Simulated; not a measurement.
# I2BaH2, PBEsol: a self-consistent calculation at fixed positions

Program: an electronic-structure code (development build), plane waves with its own PAW datasets. The cell is a crystal's, with a point defect. It was generated, and needn't be a real material.

## Input

Lengths are in Å, energies in eV and positions fractional. Keys for the starting density, mixing and convergence are left out.

```yaml
crystal:
  lattice:
    - [4.827834, -0.029484, -0.084295]
    - [-0.029484, 4.699623, 0.124704]
    - [-0.138562, 0.204984, 7.557958]
  atoms:
    - { symbol: I, position: [0.23199, 0.252413, 0.656896] }
    - { symbol: I, position: [0.746147, 0.751351, 0.351966] }
    - { symbol: Ba, position: [0.765942, 0.73911, 0.817695] }
    - { symbol: H, position: [0.75624, 0.254567, 0.999319] }
    - { symbol: H, position: [0.263287, 0.763171, 0.997105] }
kpoints:
  mp_grid: { grid: [4, 4, 3], shift: [0.0, 0.0, 0.0] }
magnetization:
  spin_polarized: false
scf:
  occupations: { method: fermi_dirac }
  lower_state_search: "off"
hamiltonian:
  pseudopotentials: { kind: paw }
  xc: pbesol
basis:
  ecutwfc: 420
```

## Result

- Free energy: -20758.5856 eV per cell, -4151.7171 eV per atom (its zero depends on the PAW datasets)
- Energy extrapolated to zero smearing: -20758.4797 eV per cell
- Valence electrons: 46
- k-points at the start of the run: 26
- Spin: not polarised

Electrons near each atom are the smooth valence density's integral over a sphere (radii in Å: I 1.40, Ba 1.40, H 0.66). The spheres may overlap, only waves up to 11 Å⁻¹ are summed, and the values aren't ionic charges.

| Atom | Electrons |
|---|---|
| I 1 | 15.02 |
| I 2 | 14.95 |
| Ba 3 | 7.32 |
| H 4 | 0.51 |
| H 5 | 0.49 |

Long-wave Fourier components of the smooth valence density, as its integral over the cell times exp(-iG·r), in electrons:

| h k l | d, Å | Re | Im |
|---|---|---|---|
| 0 0 1 | 7.546 | -12.5 | 7.77 |
| 1 0 0 | 4.825 | 1.79 | 6.18 |
| 0 1 0 | 4.694 | -0.45 | 5.94 |
| 1 0 -1 | 4.132 | -16.1 | -0.40 |
| 0 1 1 | 4.085 | 15.6 | 0.95 |
| 1 0 1 | 4.002 | 15.1 | 3.35 |
| 0 1 -1 | 3.894 | -15.4 | 1.95 |
| 0 0 2 | 3.773 | -9.75 | 4.15 |
| 1 -1 0 | 3.383 | 24.7 | 1.09 |
| 1 1 0 | 3.346 | -24.6 | -1.30 |
| 1 -1 -1 | 3.163 | -11.6 | -4.83 |
| 1 1 1 | 3.075 | 12.3 | -2.99 |
| 1 1 -1 | 3.044 | 11.0 | 4.00 |
| 1 0 -2 | 3.025 | 20.9 | -0.13 |

This state isn't known to be the ground state.
